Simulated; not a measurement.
# FeSi8Tm2, a composed functional: a self-consistent calculation at fixed positions

Program: an electronic-structure code (development build), plane waves with its own PAW datasets. The cell is a known structure type with other elements put in, then strained and with its atoms displaced. It was generated, and needn't be a real material.

## Input

Lengths are in Å, energies in eV and positions fractional. Keys for the starting density, mixing and convergence are left out.

```yaml
crystal:
  lattice:
    - [4.09666, 0.029887, 0.086004]
    - [0.029887, 4.098485, 0.002548]
    - [0.225219, 0.006672, 10.856712]
  atoms:
    - { symbol: Fe, position: [0.007458, 0.010068, 0.9989] }
    - { symbol: Si, position: [0.991791, 0.47565, 0.113237] }
    - { symbol: Si, position: [0.48715, 0.999452, 0.103487] }
    - { symbol: Si, position: [0.019275, 0.50929, 0.890205] }
    - { symbol: Si, position: [0.49845, 0.986806, 0.893826] }
    - { symbol: Si, position: [0.504658, 0.502208, 0.282199] }
    - { symbol: Si, position: [0.507791, 0.493024, 0.714064] }
    - { symbol: Tm, position: [0.998434, 0.980304, 0.311205] }
    - { symbol: Tm, position: [0.991952, 0.005548, 0.684038] }
    - { symbol: Si, position: [0.991326, 0.491686, 0.500984] }
    - { symbol: Si, position: [0.509156, 0.007263, 0.503777] }
kpoints:
  mp_grid: { grid: [5, 5, 2], shift: [0.0, 0.0, 0.5] }
magnetization:
  spin_polarized: false
scf:
  occupations: { method: fermi_dirac, width: 0.0861 }
  lower_state_search: "off"
hamiltonian:
  pseudopotentials: { kind: paw }
  xc:
    exchange: { pbe: { weight: 1.0, kappa: 0.665, mu: 0.1439 } }
    correlation: lda
basis:
  ecutwfc: 420
```

## Result

- Free energy: -35349.6140 eV per cell, -3213.6013 eV per atom (its zero depends on the PAW datasets)
- Energy extrapolated to zero smearing: -35349.3894 eV per cell
- Valence electrons: 94
- k-points at the start of the run: 25
- Spin: not polarised

Electrons near each atom are the smooth valence density's integral over a sphere (radii in Å: Fe 1.40, Si 1.40, Tm 1.40). The spheres may overlap, only waves up to 11 Å⁻¹ are summed, and the values aren't ionic charges.

| Atom | Electrons |
|---|---|
| Fe 1 | 16.61 |
| Si 2 | 3.51 |
| Si 3 | 3.59 |
| Si 4 | 3.49 |
| Si 5 | 3.59 |
| Si 6 | 3.24 |
| Si 7 | 3.22 |
| Tm 8 | 21.10 |
| Tm 9 | 21.13 |
| Si 10 | 3.18 |
| Si 11 | 3.19 |

Long-wave Fourier components of the smooth valence density, as its integral over the cell times exp(-iG·r), in electrons:

| h k l | d, Å | Re | Im |
|---|---|---|---|
| 0 0 1 | 10.850 | 0.77 | -0.07 |
| 0 0 2 | 5.425 | -10.8 | -0.92 |
| 0 1 0 | 4.098 | 45.9 | 0.50 |
| 1 0 0 | 4.094 | 46.0 | 0.56 |
| 1 0 1 | 3.884 | -0.84 | -1.76 |
| 0 1 1 | 3.835 | 2.44 | -1.14 |
| 0 1 -1 | 3.833 | -2.38 | -1.32 |
| 1 0 -1 | 3.778 | 0.34 | -1.29 |
| 0 0 3 | 3.616 | 40.9 | 1.97 |
| 1 0 2 | 3.335 | -7.99 | -1.73 |
| 0 1 2 | 3.271 | -10.4 | -2.56 |
| 0 1 -2 | 3.269 | -5.83 | -1.35 |
| 1 0 -2 | 3.204 | -9.28 | -0.81 |
| 1 1 0 | 2.918 | 38.2 | 0.78 |

This state isn't known to be the ground state.
